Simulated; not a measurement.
# Co11RhP4, a composed functional: a self-consistent calculation at fixed positions

Program: an electronic-structure code (development build), plane waves with its own PAW datasets. The cell is a crystal's, with a point defect. It was generated, and needn't be a real material.

## Input

Lengths are in Å, energies in eV and positions fractional. Keys for the starting density, mixing and convergence are left out.

```yaml
crystal:
  lattice:
    - [0.004192, -0.023257, 4.313151]
    - [4.400343, -4.37722, 2.184587]
    - [4.383609, 4.364679, -2.176031]
  atoms:
    - { symbol: Co, position: [0.317872, 0.96122, 0.177502] }
    - { symbol: Co, position: [0.664823, 0.223003, 0.014601] }
    - { symbol: Co, position: [0.154158, 0.033342, 0.815187] }
    - { symbol: Co, position: [0.857155, 0.792991, 0.970897] }
    - { symbol: Co, position: [0.994445, 0.305269, 0.42263] }
    - { symbol: Co, position: [0.683403, 0.373636, 0.674579] }
    - { symbol: Co, position: [0.97182, 0.636713, 0.610499] }
    - { symbol: Co, position: [0.389431, 0.6159, 0.337921] }
    - { symbol: Co, position: [0.948812, 0.963266, 0.404031] }
    - { symbol: Co, position: [0.103105, 0.372313, 0.068281] }
    - { symbol: Co, position: [0.53404, 0.076296, 0.611755] }
    - { symbol: Rh, position: [0.391632, 0.616338, 0.937342] }
    - { symbol: P, position: [0.462014, 0.233335, 0.322825] }
    - { symbol: P, position: [0.255361, 0.333043, 0.744253] }
    - { symbol: P, position: [0.430876, 0.75554, 0.665071] }
    - { symbol: P, position: [0.828507, 0.653692, 0.252473] }
kpoints:
  mp_grid: { grid: [5, 3, 3], shift: [0.5, 0.5, 0.5] }
magnetization:
  spin_polarized: false
scf:
  occupations: { method: methfessel_paxton, width: 0.1477 }
  lower_state_search: "off"
hamiltonian:
  pseudopotentials: { kind: paw }
  xc: { exchange: { b88: 0.26, rpbe: 0.74 }, correlation: pbe }
basis:
  ecutwfc: 420
```

## Result

- Free energy: -65897.6858 eV per cell, -4118.6054 eV per atom (its zero depends on the PAW datasets)
- Energy extrapolated to zero smearing: -65897.6831 eV per cell
- Valence electrons: 224
- k-points at the start of the run: 23
- Spin: not polarised

Electrons near each atom are the smooth valence density's integral over a sphere (radii in Å: Co 1.39, Rh 1.40, P 1.39). The spheres may overlap, only waves up to 11 Å⁻¹ are summed, and the values aren't ionic charges.

| Atom | Electrons |
|---|---|
| Co 1 | 17.22 |
| Co 2 | 17.31 |
| Co 3 | 17.26 |
| Co 4 | 17.23 |
| Co 5 | 17.75 |
| Co 6 | 17.68 |
| Co 7 | 17.80 |
| Co 8 | 17.50 |
| Co 9 | 17.37 |
| Co 10 | 17.74 |
| Co 11 | 17.75 |
| Rh 12 | 17.25 |
| P 13 | 6.25 |
| P 14 | 6.84 |
| P 15 | 5.78 |
| P 16 | 5.60 |

Long-wave Fourier components of the smooth valence density, as its integral over the cell times exp(-iG·r), in electrons:

| h k l | d, Å | Re | Im |
|---|---|---|---|
| 0 1 0 | 6.197 | 2.57 | -8.53 |
| 0 0 1 | 6.179 | 2.25 | 5.39 |
| 0 1 1 | 4.392 | 4.47 | 2.08 |
| 0 1 -1 | 4.359 | -4.26 | 6.22 |
| 1 1 -1 | 3.882 | 9.19 | 2.62 |
| 1 1 0 | 3.874 | 12.4 | -1.46 |
| 1 0 -1 | 3.869 | 6.88 | -6.17 |
| 1 0 0 | 3.849 | 12.2 | -5.68 |
| 0 2 0 | 3.098 | 3.62 | -4.59 |
| 0 0 2 | 3.090 | 21.2 | -2.35 |
| 1 2 0 | 2.913 | -19.4 | 0.27 |
| 1 2 -1 | 2.912 | -8.64 | -9.84 |
| 1 1 -2 | 2.906 | -20.2 | -12.8 |
| 1 0 -2 | 2.905 | 7.24 | 7.57 |

This state isn't known to be the ground state.
